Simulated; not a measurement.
# NdAu, PBE: a self-consistent calculation at fixed positions

Program: an electronic-structure code (development build), plane waves with its own PAW datasets. The cell is strained, with displaced atoms. It was generated, and needn't be a real material.

## Input

Lengths are in Å, energies in eV and positions fractional. Keys for the starting density, mixing and convergence are left out.

```yaml
crystal:
  lattice:
    - [3.689903, -0.009663, -0.032301]
    - [-0.009663, 3.704175, 0.008111]
    - [-0.032301, 0.008111, 3.690776]
  atoms:
    - { symbol: Nd, position: [0.552509, 0.508682, 0.486661] }
    - { symbol: Au, position: [0.980458, 0.121306, 0.941935] }
kpoints:
  mp_grid: { grid: [5, 5, 5], shift: [0.5, 0.5, 0.5] }
magnetization:
  spin_polarized: false
scf:
  occupations: { method: fermi_dirac }
  lower_state_search: "off"
hamiltonian:
  pseudopotentials: { kind: paw }
  xc: pbe
basis:
  ecutwfc: 420
```

## Result

- Free energy: -20479.8852 eV per cell, -10239.9426 eV per atom (its zero depends on the PAW datasets)
- Energy extrapolated to zero smearing: -20479.5851 eV per cell
- Valence electrons: 33
- k-points at the start of the run: 63
- Spin: not polarised

Electrons near each atom are the smooth valence density's integral over a sphere (radii in Å: Nd 1.40, Au 1.40). The spheres may overlap, only waves up to 11 Å⁻¹ are summed, and the values aren't ionic charges.

| Atom | Electrons |
|---|---|
| Nd 1 | 11.60 |
| Au 2 | 17.93 |

Long-wave Fourier components of the smooth valence density, as its integral over the cell times exp(-iG·r), in electrons:

| h k l | d, Å | Re | Im |
|---|---|---|---|
| 0 1 0 | 3.704 | 1.72 | -9.09 |
| 0 0 1 | 3.690 | 4.65 | 4.23 |
| 1 0 0 | 3.689 | 5.87 | 4.37 |
| 1 0 -1 | 2.632 | 15.0 | -4.65 |
| 1 -1 0 | 2.621 | 11.6 | 6.44 |
| 0 1 1 | 2.620 | 14.8 | -3.79 |
| 0 1 -1 | 2.609 | 9.65 | -9.91 |
| 1 1 0 | 2.607 | 13.1 | -8.07 |
| 1 0 1 | 2.587 | 14.0 | 3.43 |
| 1 -1 -1 | 2.153 | 3.16 | 5.26 |
| 1 1 -1 | 2.139 | 0.75 | -4.83 |
| 1 -1 1 | 2.121 | -1.30 | 7.97 |
| 1 1 1 | 2.120 | 3.79 | -0.96 |
| 0 2 0 | 1.852 | 2.74 | -6.34 |

This state isn't known to be the ground state.
